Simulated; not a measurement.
# NaRhRb2F6, r2SCAN: a self-consistent calculation at fixed positions

Program: an electronic-structure code (development build), plane waves with its own PAW datasets. The cell is strained, with displaced atoms. It was generated, and needn't be a real material.

## Input

Lengths are in Å, energies in eV and positions fractional. Keys for the starting density, mixing and convergence are left out.

```yaml
crystal:
  lattice:
    - [0.082584, 4.078382, 4.205025]
    - [4.141532, -0.010803, 4.298412]
    - [4.1011, 4.131337, 0.029629]
  atoms:
    - { symbol: Na, position: [0.492108, 0.5097, 0.494422] }
    - { symbol: Rh, position: [0.003849, 0.985949, 0.012674] }
    - { symbol: Rb, position: [0.243194, 0.242107, 0.238541] }
    - { symbol: Rb, position: [0.765639, 0.719242, 0.755486] }
    - { symbol: F, position: [0.765442, 0.251587, 0.215777] }
    - { symbol: F, position: [0.219803, 0.760075, 0.268753] }
    - { symbol: F, position: [0.222346, 0.751195, 0.761501] }
    - { symbol: F, position: [0.775047, 0.2617, 0.758796] }
    - { symbol: F, position: [0.238408, 0.223948, 0.758605] }
    - { symbol: F, position: [0.788118, 0.76325, 0.213748] }
kpoints:
  mp_grid: { grid: [4, 4, 4], shift: [0.5, 0.0, 0.0] }
magnetization:
  spin_polarized: false
scf:
  occupations: { method: gaussian, width: 0.0138 }
  lower_state_search: "off"
hamiltonian:
  pseudopotentials: { kind: paw }
  xc: r2scan
basis:
  ecutwfc: 500
```

## Result

- Free energy: -19326.9231 eV per cell, -1932.6923 eV per atom (its zero depends on the PAW datasets)
- Energy extrapolated to zero smearing: -19326.9231 eV per cell
- Valence electrons: 86
- k-points at the start of the run: 32
- Spin: not polarised

Electrons near each atom are the smooth valence density's integral over a sphere (radii in Å: Na 1.40, Rh 1.40, Rb 1.40, F 0.96). The spheres may overlap, only waves up to 11 Å⁻¹ are summed, and the values aren't ionic charges.

| Atom | Electrons |
|---|---|
| Na 1 | 8.67 |
| Rh 2 | 16.91 |
| Rb 3 | 7.49 |
| Rb 4 | 7.50 |
| F 5 | 6.78 |
| F 6 | 6.78 |
| F 7 | 6.76 |
| F 8 | 6.75 |
| F 9 | 6.75 |
| F 10 | 6.80 |

Long-wave Fourier components of the smooth valence density, as its integral over the cell times exp(-iG·r), in electrons:

| h k l | d, Å | Re | Im |
|---|---|---|---|
| 0 1 0 | 4.835 | 6.55 | 1.61 |
| 1 1 1 | 4.820 | 9.08 | -0.66 |
| 0 0 1 | 4.775 | 9.82 | -0.95 |
| 1 0 0 | 4.694 | 12.7 | -0.83 |
| 1 1 0 | 4.235 | 21.5 | -0.11 |
| 1 0 1 | 4.110 | 21.3 | 1.68 |
| 0 1 1 | 4.079 | 21.2 | -2.79 |
| 1 2 1 | 2.982 | 14.3 | -1.72 |
| 0 1 -1 | 2.973 | 14.3 | 1.39 |
| 2 1 1 | 2.927 | 14.9 | 3.93 |
| 1 1 2 | 2.910 | 14.4 | 2.43 |
| 1 0 -1 | 2.895 | 14.6 | 3.48 |
| 1 -1 0 | 2.880 | 13.8 | -4.32 |
| 1 2 0 | 2.568 | -3.79 | 2.15 |

This state isn't known to be the ground state.
